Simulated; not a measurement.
# Pt2Na2Cs2, r2SCAN: a self-consistent calculation at fixed positions

Program: an electronic-structure code (development build), plane waves with its own PAW datasets. The cell is a known structure type with other elements put in, at an estimated volume. It was generated, and needn't be a real material.

## Input

Lengths are in Å, energies in eV and positions fractional. Keys for the starting density, mixing and convergence are left out.

```yaml
crystal:
  lattice:
    - [4.716753, 0.0, 0.0]
    - [0.0, 4.716753, 0.0]
    - [0.0, 0.0, 7.686126]
  atoms:
    - { symbol: Pt, position: [0.25, 0.25, 0.21] }
    - { symbol: Pt, position: [0.75, 0.75, 0.79] }
    - { symbol: Na, position: [0.75, 0.25, 0.0] }
    - { symbol: Na, position: [0.25, 0.75, 0.0] }
    - { symbol: Cs, position: [0.25, 0.25, 0.65] }
    - { symbol: Cs, position: [0.75, 0.75, 0.35] }
kpoints:
  mp_grid: { grid: [4, 4, 3], shift: [0.5, 0.5, 0.0] }
magnetization:
  spin_polarized: false
scf:
  occupations: { method: fermi_dirac }
  lower_state_search: "off"
hamiltonian:
  pseudopotentials: { kind: paw }
  xc: r2scan
basis:
  ecutwfc: 500
```

## Result

- Free energy: -39423.1947 eV per cell, -6570.5324 eV per atom (its zero depends on the PAW datasets)
- Energy extrapolated to zero smearing: -39423.1946 eV per cell
- Valence electrons: 72
- k-points at the start of the run: 6
- Spin: not polarised

Electrons near each atom are the smooth valence density's integral over a sphere (radii in Å: Pt 1.40, Na 1.40, Cs 1.40). The spheres may overlap, only waves up to 11 Å⁻¹ are summed, and the values aren't ionic charges.

| Atom | Electrons |
|---|---|
| Pt 1 | 17.01 |
| Pt 2 | 17.01 |
| Na 3 | 8.41 |
| Na 4 | 8.41 |
| Cs 5 | 6.70 |
| Cs 6 | 6.70 |

Long-wave Fourier components of the smooth valence density, as its integral over the cell times exp(-iG·r), in electrons:

| h k l | d, Å | Re | Im |
|---|---|---|---|
| 0 0 1 | 7.686 | 16.6 | 0.00 |
| 0 1 1 | 4.020 | -19.0 | 0.00 |
| 0 1 -1 | 4.020 | 19.0 | 0.00 |
| 1 0 1 | 4.020 | -19.0 | 0.00 |
| 1 0 -1 | 4.020 | 19.0 | 0.00 |
| 0 0 2 | 3.843 | -11.6 | 0.00 |
| 1 1 0 | 3.335 | -17.5 | 0.00 |
| 1 -1 0 | 3.335 | 17.5 | 0.00 |
| 1 1 1 | 3.060 | 11.5 | 0.00 |
| 1 1 -1 | 3.060 | 11.5 | 0.00 |
| 1 -1 1 | 3.060 | -11.5 | 0.00 |
| 1 -1 -1 | 3.060 | -11.5 | 0.00 |
| 0 1 2 | 2.979 | -16.2 | 0.00 |
| 0 1 -2 | 2.979 | 16.2 | 0.00 |

This state isn't known to be the ground state.
